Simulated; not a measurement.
# LaTe, r2SCAN: a self-consistent calculation at fixed positions

Program: an electronic-structure code (development build), plane waves with its own PAW datasets. The cell matches entry 1537884 of the Crystallography Open Database, at 1.018 times its volume per atom.

## Input

Lengths are in Å, energies in eV and positions fractional. Keys for the starting density, mixing and convergence are left out.

```yaml
crystal:
  lattice:
    - [0.0, 3.230586, 3.230586]
    - [3.230586, 0.0, 3.230586]
    - [3.230586, 3.230586, 0.0]
  atoms:
    - { symbol: La, position: [0.0, 0.0, 0.0] }
    - { symbol: Te, position: [0.5, 0.5, 0.5] }
kpoints:
  mp_grid: { grid: [5, 5, 5], shift: [0.0, 0.0, 0.0] }
magnetization:
  spin_polarized: false
scf:
  occupations: { method: methfessel_paxton, width: 0.0157 }
  lower_state_search: "off"
hamiltonian:
  pseudopotentials: { kind: paw }
  xc: r2scan
basis:
  ecutwfc: 500
```

## Result

- Free energy: -13263.1695 eV per cell, -6631.5848 eV per atom (its zero depends on the PAW datasets)
- Energy extrapolated to zero smearing: -13263.1693 eV per cell
- Valence electrons: 27
- k-points at the start of the run: 10
- Spin: not polarised

Electrons near each atom are the smooth valence density's integral over a sphere (radii in Å: La 1.40, Te 1.40). The spheres may overlap, only waves up to 11 Å⁻¹ are summed, and the values aren't ionic charges.

| Atom | Electrons |
|---|---|
| La 1 | 8.18 |
| Te 2 | 14.29 |

Long-wave Fourier components of the smooth valence density, as its integral over the cell times exp(-iG·r), in electrons:

| h k l | d, Å | Re | Im |
|---|---|---|---|
| 1 1 1 | 3.730 | -5.72 | 0.00 |
| 0 0 1 | 3.730 | -5.72 | 0.00 |
| 0 1 0 | 3.730 | -5.72 | 0.00 |
| 1 0 0 | 3.730 | -5.72 | 0.00 |
| 0 1 1 | 3.231 | 14.5 | 0.00 |
| 1 0 1 | 3.231 | 14.5 | 0.00 |
| 1 1 0 | 3.231 | 14.5 | 0.00 |
| 0 1 -1 | 2.284 | 9.26 | 0.00 |
| 1 0 -1 | 2.284 | 9.26 | 0.00 |
| 1 1 2 | 2.284 | 9.26 | 0.00 |
| 1 2 1 | 2.284 | 9.26 | 0.00 |
| 1 -1 0 | 2.284 | 9.26 | 0.00 |
| 2 1 1 | 2.284 | 9.26 | 0.00 |
| 0 1 2 | 1.948 | -4.41 | 0.00 |

This state isn't known to be the ground state.
